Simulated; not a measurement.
# H4Y4C2GdAg3, PBE: a self-consistent calculation at fixed positions

Program: an electronic-structure code (development build), plane waves with its own PAW datasets. The cell is a stack of two films. It was generated, and needn't be a real material.

## Input

Lengths are in Å, energies in eV and positions fractional. Keys for the starting density, mixing and convergence are left out.

```yaml
crystal:
  lattice:
    - [5.972156, -0.00928, -0.001886]
    - [-0.006113, 3.936871, -0.036604]
    - [-0.002917, -0.085957, 9.213051]
  atoms:
    - { symbol: H, position: [0.654339, 0.653484, 0.152269] }
    - { symbol: H, position: [0.660441, 0.139068, 0.457545] }
    - { symbol: H, position: [0.453546, 0.165903, 0.249479] }
    - { symbol: H, position: [0.400621, 0.594095, 0.575014] }
    - { symbol: "Y", position: [0.281452, 0.62082, 0.148811] }
    - { symbol: "Y", position: [0.275603, 0.091078, 0.454405] }
    - { symbol: "Y", position: [0.819156, 0.195864, 0.264843] }
    - { symbol: "Y", position: [0.834156, 0.676711, 0.572435] }
    - { symbol: C, position: [0.01191, 0.155697, 0.035737] }
    - { symbol: C, position: [0.0106, 0.605188, 0.327157] }
    - { symbol: Gd, position: [0.49406, 0.16239, 0.740689] }
    - { symbol: Ag, position: [0.743164, 0.704721, 0.890635] }
    - { symbol: Ag, position: [0.032319, 0.188017, 0.726277] }
    - { symbol: Ag, position: [0.278505, 0.557573, 0.913106] }
kpoints:
  mp_grid: { grid: [3, 5, 2], shift: [0.5, 0.0, 0.0] }
magnetization:
  spin_polarized: false
scf:
  occupations: { method: fermi_dirac }
  lower_state_search: "off"
hamiltonian:
  pseudopotentials: { kind: paw }
  xc: pbe
basis:
  ecutwfc: 420
```

## Result

- Free energy: -48052.5457 eV per cell, -3432.3247 eV per atom (its zero depends on the PAW datasets)
- Energy extrapolated to zero smearing: -48052.0694 eV per cell
- Valence electrons: 131
- k-points at the start of the run: 16
- Spin: not polarised

Electrons near each atom are the smooth valence density's integral over a sphere (radii in Å: H 0.66, Y 1.40, C 1.06, Gd 1.40, Ag 1.40). The spheres may overlap, only waves up to 11 Å⁻¹ are summed, and the values aren't ionic charges.

| Atom | Electrons |
|---|---|
| H 1 | 0.63 |
| H 2 | 0.68 |
| H 3 | 0.68 |
| H 4 | 0.63 |
| Y 5 | 9.34 |
| Y 6 | 8.96 |
| Y 7 | 9.26 |
| Y 8 | 9.06 |
| C 9 | 3.32 |
| C 10 | 3.77 |
| Gd 11 | 16.16 |
| Ag 12 | 18.09 |
| Ag 13 | 18.34 |
| Ag 14 | 18.52 |

Long-wave Fourier components of the smooth valence density, as its integral over the cell times exp(-iG·r), in electrons:

| h k l | d, Å | Re | Im |
|---|---|---|---|
| 0 0 1 | 9.212 | 13.0 | 33.2 |
| 1 0 0 | 5.972 | 7.20 | -5.14 |
| 1 0 -1 | 5.013 | -3.78 | -1.15 |
| 1 0 1 | 5.010 | -7.88 | -7.90 |
| 0 0 2 | 4.606 | -16.2 | 15.5 |
| 0 1 0 | 3.936 | -6.73 | -5.29 |
| 1 0 -2 | 3.648 | -0.75 | -1.01 |
| 1 0 2 | 3.646 | -4.39 | -11.3 |
| 0 1 -1 | 3.644 | -25.4 | 14.0 |
| 0 1 1 | 3.596 | -12.1 | 18.6 |
| 1 -1 0 | 3.291 | 10.3 | 10.8 |
| 1 1 0 | 3.282 | -9.31 | 2.36 |
| 1 -1 1 | 3.115 | 4.70 | 37.7 |
| 1 1 -1 | 3.107 | 5.55 | 24.9 |

This state isn't known to be the ground state.
